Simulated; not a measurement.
# MgIn2, PBE: a self-consistent calculation at fixed positions

Program: an electronic-structure code (development build), plane waves with its own PAW datasets. The cell is a known structure type with other elements put in, then strained and with its atoms displaced. It was generated, and needn't be a real material.

## Input

Lengths are in Å, energies in eV and positions fractional. Keys for the starting density, mixing and convergence are left out.

```yaml
crystal:
  lattice:
    - [0.001652, 3.938213, 0.002254]
    - [3.916622, 0.001652, -0.005336]
    - [1.965253, 1.967348, -4.483386]
  atoms:
    - { symbol: Mg, position: [0.021601, 0.013649, 0.977483] }
    - { symbol: In, position: [0.307932, 0.283747, 0.357079] }
    - { symbol: In, position: [0.673086, 0.674166, 0.671312] }
kpoints:
  mp_grid: { grid: [5, 5, 4], shift: [0.0, 0.0, 0.0] }
magnetization:
  spin_polarized: false
scf:
  occupations: { method: fermi_dirac }
  lower_state_search: "off"
hamiltonian:
  pseudopotentials: { kind: paw }
  xc: pbe
basis:
  ecutwfc: 420
```

## Result

- Free energy: -13119.4341 eV per cell, -4373.1447 eV per atom (its zero depends on the PAW datasets)
- Energy extrapolated to zero smearing: -13119.4164 eV per cell
- Valence electrons: 36
- k-points at the start of the run: 51
- Spin: not polarised

Electrons near each atom are the smooth valence density's integral over a sphere (radii in Å: Mg 1.40, In 1.40). The spheres may overlap, only waves up to 11 Å⁻¹ are summed, and the values aren't ionic charges.

| Atom | Electrons |
|---|---|
| Mg 1 | 8.90 |
| In 2 | 11.50 |
| In 3 | 11.51 |

Long-wave Fourier components of the smooth valence density, as the integral over the cell of the density times exp(-iG·r), in electrons:

| h k l | d, Å | Re | Im |
|---|---|---|---|
| 0 0 1 | 4.482 | -2.75 | 2.16 |
| 1 0 0 | 3.607 | 0.40 | -1.47 |
| 1 0 1 | 3.604 | -1.69 | 0.32 |
| 0 1 1 | 3.593 | -2.82 | -0.02 |
| 0 1 0 | 3.585 | 1.77 | -1.44 |
| 1 1 1 | 2.778 | 20.4 | 0.85 |
| 1 -1 0 | 2.776 | 20.7 | -1.35 |
| 1 0 -1 | 2.382 | 17.6 | 0.00 |
| 1 0 2 | 2.379 | 18.0 | -0.47 |
| 0 1 2 | 2.379 | 18.0 | 0.69 |
| 0 1 -1 | 2.372 | 17.3 | 1.09 |
| 1 -1 -1 | 2.363 | 0.50 | -1.30 |
| 1 1 2 | 2.362 | 2.08 | 0.34 |
| 1 1 0 | 2.360 | -2.16 | -3.01 |

This state isn't known to be the ground state.
